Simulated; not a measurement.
# YS2Rb, PBE: a self-consistent calculation at fixed positions

Program: an electronic-structure code (development build), plane waves with its own PAW datasets. The cell is a known structure type with other elements put in, at an estimated volume. It was generated, and needn't be a real material.

## Input

Lengths are in Å, energies in eV and positions fractional. Keys for the starting density, mixing and convergence are left out.

```yaml
crystal:
  lattice:
    - [2.029088, 3.51448, 0.0]
    - [-2.029088, 3.51448, 0.0]
    - [0.0, -2.342987, 7.624902]
  atoms:
    - { symbol: "Y", position: [0.5, 0.5, 0.5] }
    - { symbol: S, position: [0.2312, 0.2312, 0.6936] }
    - { symbol: S, position: [0.7688, 0.7688, 0.3064] }
    - { symbol: Rb, position: [0.0, 0.0, 0.0] }
kpoints:
  mp_grid: { grid: [5, 5, 3], shift: [0.0, 0.0, 0.5] }
magnetization:
  spin_polarized: false
scf:
  occupations: { method: fermi_dirac, width: 0.0279 }
  lower_state_search: "off"
hamiltonian:
  pseudopotentials: { kind: paw }
  xc: pbe
basis:
  ecutwfc: 420
```

## Result

- Free energy: -8927.6689 eV per cell, -2231.9172 eV per atom (its zero depends on the PAW datasets)
- Energy extrapolated to zero smearing: -8927.6689 eV per cell
- Valence electrons: 32
- k-points at the start of the run: 24
- Spin: not polarised

Electrons near each atom are the smooth valence density's integral over a sphere (radii in Å: Y 1.40, S 1.32, Rb 1.40). The spheres may overlap, only waves up to 11 Å⁻¹ are summed, and the values aren't ionic charges.

| Atom | Electrons |
|---|---|
| Y 1 | 8.80 |
| S 2 | 5.39 |
| S 3 | 5.39 |
| Rb 4 | 7.48 |

Long-wave Fourier components of the smooth valence density, as its integral over the cell times exp(-iG·r), in electrons:

| h k l | d, Å | Re | Im |
|---|---|---|---|
| 0 0 1 | 7.625 | -5.51 | 0.00 |
| 0 0 2 | 3.812 | 6.19 | 0.00 |
| 0 1 0 | 3.474 | -0.27 | 0.00 |
| 1 1 -1 | 3.474 | -0.27 | 0.00 |
| 1 0 0 | 3.474 | -0.27 | 0.00 |
| 0 1 -1 | 3.360 | 4.37 | 0.00 |
| 1 1 0 | 3.360 | 4.37 | 0.00 |
| 1 0 -1 | 3.360 | 4.37 | 0.00 |
| 0 1 1 | 2.994 | 14.2 | 0.00 |
| 1 1 -2 | 2.994 | 14.2 | 0.00 |
| 1 0 1 | 2.994 | 14.2 | 0.00 |
| 0 1 -2 | 2.787 | 1.58 | 0.00 |
| 1 1 1 | 2.787 | 1.58 | 0.00 |
| 1 0 -2 | 2.787 | 1.58 | 0.00 |

This state isn't known to be the ground state.
